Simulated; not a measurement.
# BiRb2NaF6HSn3, r2SCAN: a self-consistent calculation at fixed positions

Program: an electronic-structure code (development build), plane waves with its own PAW datasets. The cell is a stack of two films. It was generated, and needn't be a real material.

## Input

Lengths are in Å, energies in eV and positions fractional. Keys for the starting density, mixing and convergence are left out.

```yaml
crystal:
  lattice:
    - [6.276707, -0.022001, -0.076586]
    - [3.157407, -5.204888, -0.011565]
    - [-0.104415, -0.042077, 8.567697]
  atoms:
    - { symbol: Bi, position: [0.235948, 0.048632, 0.233846] }
    - { symbol: Rb, position: [0.608963, 0.294569, 0.382126] }
    - { symbol: Rb, position: [0.979083, 0.644561, 0.090943] }
    - { symbol: Na, position: [0.952172, 0.662559, 0.550773] }
    - { symbol: F, position: [0.430392, 0.201345, 0.070429] }
    - { symbol: F, position: [0.557977, 0.895591, 0.375558] }
    - { symbol: F, position: [0.118629, 0.872164, 0.375913] }
    - { symbol: F, position: [0.951095, 0.158797, 0.082667] }
    - { symbol: F, position: [0.125381, 0.303013, 0.407851] }
    - { symbol: F, position: [0.41575, 0.697268, 0.109917] }
    - { symbol: H, position: [0.816831, 0.5015, 0.827056] }
    - { symbol: Sn, position: [0.320628, 0.96698, 0.800374] }
    - { symbol: Sn, position: [0.814446, 0.992517, 0.813583] }
    - { symbol: Sn, position: [0.349978, 0.466224, 0.782351] }
kpoints:
  mp_grid: { grid: [4, 4, 2], shift: [0.5, 0.5, 0.5] }
magnetization:
  spin_polarized: false
scf:
  occupations: { method: fermi_dirac }
  lower_state_search: "off"
hamiltonian:
  pseudopotentials: { kind: paw }
  xc: r2scan
basis:
  ecutwfc: 500
```

## Result

- Free energy: -43447.7440 eV per cell, -3103.4103 eV per atom (its zero depends on the PAW datasets)
- Energy extrapolated to zero smearing: -43447.6855 eV per cell
- Valence electrons: 127
- k-points at the start of the run: 16
- Spin: not polarised

Electrons near each atom are the smooth valence density's integral over a sphere (radii in Å: Bi 1.40, Rb 1.40, Na 1.40, F 0.96, H 0.66, Sn 1.40). The spheres may overlap, only waves up to 11 Å⁻¹ are summed, and the values aren't ionic charges.

| Atom | Electrons |
|---|---|
| Bi 1 | 13.26 |
| Rb 2 | 7.47 |
| Rb 3 | 7.52 |
| Na 4 | 8.33 |
| F 5 | 6.70 |
| F 6 | 6.77 |
| F 7 | 6.78 |
| F 8 | 6.78 |
| F 9 | 6.80 |
| F 10 | 6.73 |
| H 11 | 0.52 |
| Sn 12 | 12.02 |
| Sn 13 | 12.18 |
| Sn 14 | 12.18 |

Long-wave Fourier components of the smooth valence density, as its integral over the cell times exp(-iG·r), in electrons:

| h k l | d, Å | Re | Im |
|---|---|---|---|
| 0 0 1 | 8.565 | 8.21 | -6.97 |
| 1 1 0 | 5.389 | -2.23 | 3.63 |
| 1 0 0 | 5.354 | 1.17 | -23.3 |
| 0 1 0 | 5.194 | 22.3 | -0.52 |
| 1 0 -1 | 4.594 | 0.58 | -0.40 |
| 1 1 -1 | 4.594 | 28.9 | -5.49 |
| 1 1 1 | 4.529 | -12.9 | 2.13 |
| 1 0 1 | 4.487 | -12.9 | -7.30 |
| 0 1 1 | 4.461 | 0.02 | -10.6 |
| 0 1 -1 | 4.421 | 11.4 | 2.15 |
| 0 0 2 | 4.283 | -15.9 | 14.1 |
| 1 0 -2 | 3.388 | 11.2 | 21.6 |
| 1 1 -2 | 3.379 | -6.35 | 3.93 |
| 1 1 2 | 3.327 | -10.5 | 9.37 |

This state isn't known to be the ground state.
